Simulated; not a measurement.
# Ru4Li2O12Ag6, PBEsol +U: a self-consistent calculation at fixed positions

Program: an electronic-structure code (development build), plane waves with its own PAW datasets. The cell is disordered. It was generated, and needn't be a real material.

## Input

Lengths are in Å, energies in eV and positions fractional. Keys for the starting density, mixing and convergence are left out.

```yaml
crystal:
  lattice:
    - [6.564362, 0.195928, 0.915133]
    - [0.562216, 6.239593, -0.347613]
    - [-0.549979, -0.110102, 7.417946]
  atoms:
    - { symbol: Ru, position: [0.723404, 0.51038, 0.782034], spin: 2.0 }
    - { symbol: Ru, position: [0.719479, 0.668985, 0.444619], spin: 2.0 }
    - { symbol: Ru, position: [0.183818, 0.429082, 0.143262], spin: 2.0 }
    - { symbol: Ru, position: [0.935679, 0.179073, 0.943652], spin: 2.0 }
    - { symbol: Li, position: [0.380689, 0.101149, 0.285485] }
    - { symbol: Li, position: [0.854433, 0.269055, 0.302008] }
    - { symbol: O, position: [0.89571, 0.801961, 0.837731] }
    - { symbol: O, position: [0.407879, 0.143408, 0.973748] }
    - { symbol: O, position: [0.878868, 0.532021, 0.044497] }
    - { symbol: O, position: [0.952715, 0.913156, 0.327432] }
    - { symbol: O, position: [0.085925, 0.333361, 0.485497] }
    - { symbol: O, position: [0.112303, 0.417425, 0.71375] }
    - { symbol: O, position: [0.690293, 0.99299, 0.327884] }
    - { symbol: O, position: [0.119409, 0.049879, 0.45668] }
    - { symbol: O, position: [0.44775, 0.539879, 0.293276] }
    - { symbol: O, position: [0.662659, 0.107138, 0.121115] }
    - { symbol: O, position: [0.651844, 0.950461, 0.864333] }
    - { symbol: O, position: [0.291656, 0.514393, 0.85531] }
    - { symbol: Ag, position: [0.385684, 0.985561, 0.685723] }
    - { symbol: Ag, position: [0.196607, 0.833926, 0.021252] }
    - { symbol: Ag, position: [0.794602, 0.068337, 0.607975] }
    - { symbol: Ag, position: [0.595069, 0.758421, 0.105794] }
    - { symbol: Ag, position: [0.107457, 0.717819, 0.557112] }
    - { symbol: Ag, position: [0.425248, 0.388348, 0.561129] }
kpoints:
  mp_grid: { grid: [3, 3, 3], shift: [0.0, 0.0, 0.5] }
magnetization:
  spin_polarized: true
scf:
  occupations: { method: fermi_dirac }
hamiltonian:
  pseudopotentials: { kind: paw }
  xc: pbesol
  hubbard:
    projectors: all-electron-ortho-atomic
    sites: [{ species: Ru, l: d, u_eff: 2.05 }]
basis:
  ecutwfc: 420
```

## Result

- Free energy: -75483.8775 eV per cell, -3145.1616 eV per atom (its zero depends on the PAW datasets)
- Energy extrapolated to zero smearing: -75483.6773 eV per cell
- Valence electrons: 256
- k-points at the start of the run: 14
- Spin: collinear

Electrons near each atom are the smooth valence density's integral over a sphere (radii in Å: Ru 1.40, Li 1.40, O 0.95, Ag 1.40). The spheres may overlap, only waves up to 11 Å⁻¹ are summed, and the values aren't ionic charges. The spin moments are the program's own, from other spheres that don't overlap.

| Atom | Electrons | Spin moment, μB |
|---|---|---|
| Ru 1 | 14.64 | 2.29 |
| Ru 2 | 14.74 | 1.99 |
| Ru 3 | 14.62 | 2.01 |
| Ru 4 | 14.70 | 1.90 |
| Li 5 | 2.96 | 0.00 |
| Li 6 | 3.00 | 0.00 |
| O 7 | 5.42 | 0.17 |
| O 8 | 5.35 | -0.01 |
| O 9 | 5.48 | 0.19 |
| O 10 | 5.41 | 0.04 |
| O 11 | 5.40 | 0.01 |
| O 12 | 5.39 | 0.02 |
| O 13 | 5.49 | 0.02 |
| O 14 | 5.43 | -0.03 |
| O 15 | 5.44 | 0.12 |
| O 16 | 5.41 | -0.05 |
| O 17 | 5.40 | 0.18 |
| O 18 | 5.39 | -0.04 |
| Ag 19 | 17.97 | 0.03 |
| Ag 20 | 17.99 | 0.05 |
| Ag 21 | 18.15 | 0.07 |
| Ag 22 | 18.16 | 0.08 |
| Ag 23 | 18.06 | 0.01 |
| Ag 24 | 18.10 | 0.05 |

Long-wave Fourier components of the smooth valence density, as the integral over the cell of the density times exp(-iG·r), in electrons:

| h k l | d, Å | Re | Im |
|---|---|---|---|
| 0 0 1 | 7.397 | -5.41 | 21.6 |
| 1 0 0 | 6.572 | 1.90 | 3.67 |
| 0 1 0 | 6.214 | 6.30 | 18.3 |
| 1 0 1 | 5.102 | 0.92 | -0.16 |
| 0 1 -1 | 4.969 | -6.31 | -1.03 |
| 1 1 0 | 4.802 | -3.83 | 10.8 |
| 1 0 -1 | 4.744 | 1.45 | -4.34 |
| 0 1 1 | 4.572 | 14.4 | 11.8 |
| 1 -1 0 | 4.275 | 5.27 | 15.3 |
| 1 1 -1 | 4.050 | -5.06 | -32.3 |
| 1 1 1 | 4.006 | -7.01 | -21.0 |
| 1 -1 1 | 3.883 | 0.61 | -3.41 |
| 0 0 2 | 3.699 | 32.3 | -31.8 |
| 1 -1 -1 | 3.543 | -37.9 | 27.4 |

A later search on this cell and these settings reached a state 3.7 meV per atom lower, so the state above isn't the ground state.
